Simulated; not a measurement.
# Sr2H2Br2, Hartree-Fock: a self-consistent calculation at fixed positions

Program: an electronic-structure code (development build), plane waves with its own PAW datasets. The cell is strained, with displaced atoms. It was generated, and needn't be a real material.

## Input

Lengths are in Å, energies in eV and positions fractional. Keys for the starting density, mixing and convergence are left out.

```yaml
crystal:
  lattice:
    - [4.241136, -0.004228, 0.000335]
    - [-0.004228, 4.289983, 0.013046]
    - [0.000574, 0.022357, 7.228085]
  atoms:
    - { symbol: Sr, position: [0.987591, 0.491498, 0.159192] }
    - { symbol: Sr, position: [0.507211, 0.025344, 0.831652] }
    - { symbol: H, position: [0.995611, 0.981651, 0.000275] }
    - { symbol: H, position: [0.480355, 0.497717, 0.99364] }
    - { symbol: Br, position: [0.990655, 0.503625, 0.676106] }
    - { symbol: Br, position: [0.507833, 0.013576, 0.320673] }
kpoints:
  mp_grid: { grid: [3, 3, 2], shift: [0, 0, 0] }
magnetization:
  spin_polarized: false
scf:
  occupations: { method: fermi_dirac, width: 0.0474 }
hamiltonian:
  pseudopotentials: { kind: paw }
  xc: hf
basis:
  ecutwfc: 420
```

## Result

The hybrid ran on the mesh above. Its free energy and density were then corrected to a 4×4×3 mesh, by adding the change that a PBE run showed between the two meshes.

- Free energy: -12533.5628 eV per cell, -2088.9271 eV per atom (its zero depends on the PAW datasets)
- Valence electrons: 36
- k-points at the start of the run: 10
- Spin: not polarised

Electrons near each atom are the smooth valence density's integral over a sphere (radii in Å: Sr 1.40, H 0.66, Br 1.40). The spheres may overlap, only waves up to 11 Å⁻¹ are summed, and the values aren't ionic charges.

| Atom | Electrons |
|---|---|
| Sr 1 | 7.95 |
| Sr 2 | 7.95 |
| H 3 | 0.72 |
| H 4 | 0.72 |
| Br 5 | 6.21 |
| Br 6 | 6.21 |

Long-wave Fourier components of the smooth valence density, as the integral over the cell of the density times exp(-iG·r), in electrons:

| h k l | d, Å | Re | Im |
|---|---|---|---|
| 0 0 1 | 7.228 | 5.33 | 0.23 |
| 0 1 0 | 4.290 | -0.09 | -1.56 |
| 1 0 0 | 4.241 | -0.01 | 1.19 |
| 0 1 1 | 3.699 | -0.11 | 1.98 |
| 0 1 -1 | 3.679 | -0.37 | -2.77 |
| 1 0 1 | 3.658 | 0.33 | -2.44 |
| 1 0 -1 | 3.658 | 0.09 | 2.59 |
| 0 0 2 | 3.614 | -8.00 | -0.32 |
| 1 -1 0 | 3.019 | -13.3 | -0.96 |
| 1 1 0 | 3.013 | -13.2 | 0.86 |
| 1 -1 -1 | 2.790 | -0.93 | -0.10 |
| 1 1 1 | 2.785 | -1.30 | 0.21 |
| 1 -1 1 | 2.782 | -0.08 | -0.19 |
| 1 1 -1 | 2.777 | 0.35 | 0.30 |

This state isn't known to be the ground state.
